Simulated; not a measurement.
# P2B2O8, r2SCAN: a self-consistent calculation at fixed positions

Program: an electronic-structure code (development build), plane waves with its own PAW datasets. The cell is a crystal's, with a point defect. It was generated, and needn't be a real material.

## Input

Lengths are in Å, energies in eV and positions fractional. Keys for the starting density, mixing and convergence are left out.

```yaml
crystal:
  lattice:
    - [-2.161436, 2.204695, 3.300762]
    - [4.332836, -0.020718, 0.020016]
    - [2.120001, 6.492168, -3.248255]
  atoms:
    - { symbol: P, position: [0.997368, 0.004956, 0.987513] }
    - { symbol: P, position: [0.506598, 0.009612, 0.496312] }
    - { symbol: B, position: [0.139356, 0.257286, 0.62053] }
    - { symbol: O, position: [0.633477, 0.2656, 0.109126] }
    - { symbol: O, position: [0.299816, 0.25465, 0.070271] }
    - { symbol: O, position: [0.871055, 0.303425, 0.541797] }
    - { symbol: B, position: [0.227538, 0.115204, 0.492915] }
    - { symbol: O, position: [0.730367, 0.120075, 0.999186] }
    - { symbol: O, position: [0.033673, 0.965249, 0.79287] }
    - { symbol: O, position: [0.551712, 0.001848, 0.293042] }
    - { symbol: O, position: [0.392003, 0.626059, 0.631618] }
    - { symbol: O, position: [0.867122, 0.606266, 0.125036] }
kpoints:
  mp_grid: { grid: [5, 5, 3], shift: [0.5, 0.0, 0.0] }
magnetization:
  spin_polarized: false
scf:
  occupations: { method: fermi_dirac }
  lower_state_search: "off"
hamiltonian:
  pseudopotentials: { kind: paw }
  xc: r2scan
basis:
  ecutwfc: 500
```

## Result

- Free energy: -6357.0146 eV per cell, -529.7512 eV per atom (its zero depends on the PAW datasets)
- Energy extrapolated to zero smearing: -6356.9515 eV per cell
- Valence electrons: 64
- k-points at the start of the run: 38
- Spin: not polarised

Electrons near each atom are the smooth valence density's integral over a sphere (radii in Å: P 1.39, B 1.15, O 0.95). The spheres may overlap, only waves up to 11 Å⁻¹ are summed, and the values aren't ionic charges.

| Atom | Electrons |
|---|---|
| P 1 | 9.56 |
| P 2 | 8.63 |
| B 3 | 5.28 |
| O 4 | 6.16 |
| O 5 | 6.01 |
| O 6 | 5.99 |
| B 7 | 3.70 |
| O 8 | 6.14 |
| O 9 | 6.03 |
| O 10 | 5.99 |
| O 11 | 6.03 |
| O 12 | 6.04 |

Long-wave Fourier components of the smooth valence density, as its integral over the cell times exp(-iG·r), in electrons:

| h k l | d, Å | Re | Im |
|---|---|---|---|
| 0 0 1 | 7.220 | 5.10 | -2.36 |
| 1 0 0 | 3.943 | -0.91 | 5.03 |
| 1 -1 0 | 3.731 | -4.02 | -0.22 |
| 0 1 1 | 3.721 | -1.26 | -4.19 |
| 1 0 1 | 3.651 | 10.5 | 14.5 |
| 0 1 0 | 3.637 | 9.45 | -12.7 |
| 0 0 2 | 3.610 | 10.6 | -16.2 |
| 1 -1 -1 | 3.606 | 14.0 | -18.6 |
| 1 0 -1 | 3.297 | -4.00 | -1.86 |
| 1 -1 1 | 3.084 | -1.22 | -0.45 |
| 0 1 2 | 3.054 | -6.50 | 0.03 |
| 0 1 -1 | 2.919 | 6.33 | -3.91 |
| 1 -1 -2 | 2.882 | -1.70 | 1.96 |
| 1 0 2 | 2.838 | 1.33 | 5.11 |

This state isn't known to be the ground state.
